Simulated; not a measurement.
# O3PdSr2, r2SCAN: a self-consistent calculation at fixed positions

Program: an electronic-structure code (development build), plane waves with its own PAW datasets. The cell is strained, with displaced atoms. It was generated, and needn't be a real material.

## Input

Lengths are in Å, energies in eV and positions fractional. Keys for the starting density, mixing and convergence are left out.

```yaml
crystal:
  lattice:
    - [0.063828, 3.435872, 0.04401]
    - [3.885951, 0.071872, -0.077749]
    - [2.100215, 1.673991, -6.452594]
  atoms:
    - { symbol: O, position: [0.020994, 0.487382, 0.008269] }
    - { symbol: Pd, position: [0.009788, 0.087671, 0.013148] }
    - { symbol: O, position: [0.153854, 0.167766, 0.701605] }
    - { symbol: O, position: [0.837245, 0.852292, 0.320789] }
    - { symbol: Sr, position: [0.377816, 0.389195, 0.277979] }
    - { symbol: Sr, position: [0.646733, 0.653211, 0.700905] }
kpoints:
  mp_grid: { grid: [5, 5, 3], shift: [0.5, 0.5, 0.5] }
magnetization:
  spin_polarized: false
scf:
  occupations: { method: fermi_dirac }
  lower_state_search: "off"
hamiltonian:
  pseudopotentials: { kind: paw }
  xc: r2scan
basis:
  ecutwfc: 500
```

## Result

- Free energy: -15803.5739 eV per cell, -2633.9290 eV per atom (its zero depends on the PAW datasets)
- Energy extrapolated to zero smearing: -15803.5730 eV per cell
- Valence electrons: 56
- k-points at the start of the run: 38
- Spin: not polarised

Electrons near each atom are the smooth valence density's integral over a sphere (radii in Å: O 0.95, Pd 1.40, Sr 1.40). The spheres may overlap, only waves up to 11 Å⁻¹ are summed, and the values aren't ionic charges.

| Atom | Electrons |
|---|---|
| O 1 | 6.22 |
| Pd 2 | 18.87 |
| O 3 | 5.68 |
| O 4 | 5.71 |
| Sr 5 | 8.20 |
| Sr 6 | 8.16 |

Long-wave Fourier components of the smooth valence density, as the integral over the cell of the density times exp(-iG·r), in electrons:

| h k l | d, Å | Re | Im |
|---|---|---|---|
| 0 0 1 | 6.430 | 13.7 | -1.58 |
| 0 1 1 | 3.758 | 5.16 | -8.40 |
| 0 1 0 | 3.675 | 4.13 | -6.64 |
| 1 0 0 | 3.339 | 15.4 | -0.71 |
| 1 0 1 | 3.296 | 16.5 | -2.81 |
| 0 0 2 | 3.215 | 0.87 | -2.72 |
| 0 1 2 | 2.937 | 4.09 | -5.62 |
| 0 1 -1 | 2.821 | 4.42 | -7.14 |
| 1 0 -1 | 2.715 | 13.7 | -1.98 |
| 1 0 2 | 2.646 | 13.4 | -1.97 |
| 1 1 1 | 2.621 | 19.6 | -8.10 |
| 1 -1 0 | 2.525 | 20.1 | 6.61 |
| 1 1 2 | 2.433 | -2.17 | -5.37 |
| 1 1 0 | 2.421 | 0.05 | -4.92 |

This state isn't known to be the ground state.
